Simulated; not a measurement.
# Cu2Al2O4, r2SCAN: a self-consistent calculation at fixed positions

Program: an electronic-structure code (development build), plane waves with its own PAW datasets. The cell is disordered. It was generated, and needn't be a real material.

## Input

Lengths are in Å, energies in eV and positions fractional. Keys for the starting density, mixing and convergence are left out.

```yaml
crystal:
  lattice:
    - [3.857018, -1.255696, -0.025832]
    - [0.689478, 4.279744, -1.028468]
    - [-0.041298, -0.035185, 4.854094]
  atoms:
    - { symbol: Cu, position: [0.015943, 0.731356, 0.290355] }
    - { symbol: Cu, position: [0.617697, 0.831305, 0.703725] }
    - { symbol: Al, position: [0.040918, 0.175946, 0.073659] }
    - { symbol: Al, position: [0.282805, 0.247551, 0.613827] }
    - { symbol: O, position: [0.857972, 0.443619, 0.826498] }
    - { symbol: O, position: [0.759599, 0.364989, 0.467238] }
    - { symbol: O, position: [0.545372, 0.260934, 0.996371] }
    - { symbol: O, position: [0.4483, 0.503208, 0.30604] }
kpoints:
  mp_grid: { grid: [5, 4, 4], shift: [0.0, 0.5, 0.5] }
magnetization:
  spin_polarized: false
scf:
  occupations: { method: fermi_dirac }
  lower_state_search: "off"
hamiltonian:
  pseudopotentials: { kind: paw }
  xc: r2scan
basis:
  ecutwfc: 500
```

## Result

- Free energy: -16604.4313 eV per cell, -2075.5539 eV per atom (its zero depends on the PAW datasets)
- Energy extrapolated to zero smearing: -16604.3898 eV per cell
- Valence electrons: 68
- k-points at the start of the run: 40
- Spin: not polarised

Electrons near each atom are the smooth valence density's integral over a sphere (radii in Å: Cu 1.40, Al 1.40, O 0.95). The spheres may overlap, only waves up to 11 Å⁻¹ are summed, and the values aren't ionic charges.

| Atom | Electrons |
|---|---|
| Cu 1 | 18.65 |
| Cu 2 | 18.57 |
| Al 3 | 2.56 |
| Al 4 | 2.37 |
| O 5 | 5.62 |
| O 6 | 5.63 |
| O 7 | 5.69 |
| O 8 | 5.66 |

Long-wave Fourier components of the smooth valence density, as the integral over the cell of the density times exp(-iG·r), in electrons:

| h k l | d, Å | Re | Im |
|---|---|---|---|
| 0 0 1 | 4.708 | -8.12 | -1.16 |
| 0 1 0 | 4.273 | -6.73 | 17.8 |
| 1 0 0 | 4.006 | -1.07 | 16.6 |
| 0 1 -1 | 3.635 | -2.23 | -20.0 |
| 1 -1 0 | 3.181 | -3.05 | -7.74 |
| 1 0 -1 | 3.129 | 12.5 | 15.5 |
| 1 0 1 | 2.979 | -16.0 | -21.5 |
| 0 1 1 | 2.838 | 3.25 | 0.24 |
| 1 -1 1 | 2.829 | -24.5 | -3.48 |
| 1 1 0 | 2.718 | -6.62 | 7.66 |
| 1 1 -1 | 2.574 | -20.2 | 19.4 |
| 1 -1 -1 | 2.478 | 21.4 | -3.09 |
| 0 0 2 | 2.354 | -19.7 | 6.19 |
| 0 1 -2 | 2.314 | -3.99 | -15.4 |

This state isn't known to be the ground state.
